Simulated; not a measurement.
# SrSn2Ga2, a composed functional: a self-consistent calculation at fixed positions

Program: an electronic-structure code (development build), plane waves with its own PAW datasets. The cell is a known structure type with other elements put in, then strained and with its atoms displaced. It was generated, and needn't be a real material.

## Input

Lengths are in Å, energies in eV and positions fractional. Keys for the starting density, mixing and convergence are left out.

```yaml
crystal:
  lattice:
    - [-0.077226, 4.726492, -0.003012]
    - [4.656711, -0.077226, 0.159462]
    - [2.089476, 2.328415, -5.780446]
  atoms:
    - { symbol: Sr, position: [0.002831, 0.058858, 0.966975] }
    - { symbol: Sn, position: [0.334286, 0.366627, 0.270317] }
    - { symbol: Sn, position: [0.61411, 0.644087, 0.691116] }
    - { symbol: Ga, position: [0.71577, 0.252167, 0.528753] }
    - { symbol: Ga, position: [0.219028, 0.774924, 0.479945] }
kpoints:
  mp_grid: { grid: [3, 3, 2], shift: [0, 0, 0] }
magnetization:
  spin_polarized: false
scf:
  occupations: { method: fermi_dirac, width: 0.0469 }
hamiltonian:
  pseudopotentials: { kind: paw }
  xc: { exchange: pbe, correlation: pbe, exx: { coeff: 0.123 } }
basis:
  ecutwfc: 420
```

## Result

The hybrid ran on the mesh above. Its free energy and density were then corrected to a 4×4×3 mesh, by adding the change that a PBE run showed between the two meshes.

- Free energy: -23163.7720 eV per cell, -4632.7544 eV per atom (its zero depends on the PAW datasets)
- Valence electrons: 64
- k-points at the start of the run: 10
- Spin: not polarised

Electrons near each atom are the smooth valence density's integral over a sphere (radii in Å: Sr 1.40, Sn 1.40, Ga 1.40). The spheres may overlap, only waves up to 11 Å⁻¹ are summed, and the values aren't ionic charges.

| Atom | Electrons |
|---|---|
| Sr 1 | 7.97 |
| Sn 2 | 12.37 |
| Sn 3 | 12.51 |
| Ga 4 | 12.21 |
| Ga 5 | 12.13 |

Long-wave Fourier components of the smooth valence density, as its integral over the cell times exp(-iG·r), in electrons:

| h k l | d, Å | Re | Im |
|---|---|---|---|
| 0 0 1 | 5.848 | -21.2 | 1.51 |
| 0 1 0 | 4.423 | -6.05 | -2.05 |
| 1 0 0 | 4.381 | -7.07 | -2.35 |
| 1 0 1 | 4.380 | -8.65 | -2.83 |
| 0 1 1 | 4.221 | -4.16 | -2.28 |
| 1 -1 0 | 3.369 | 3.95 | -0.24 |
| 1 1 1 | 3.260 | 2.88 | 1.63 |
| 0 1 -1 | 3.093 | 14.8 | -4.71 |
| 1 0 -1 | 3.008 | 22.1 | 0.25 |
| 1 0 2 | 3.007 | 23.4 | 8.55 |
| 1 -1 1 | 2.983 | 17.2 | 5.81 |
| 0 0 2 | 2.924 | 7.37 | -2.51 |
| 1 1 0 | 2.908 | 18.9 | 0.09 |
| 0 1 2 | 2.891 | 14.6 | 3.83 |

This state isn't known to be the ground state.
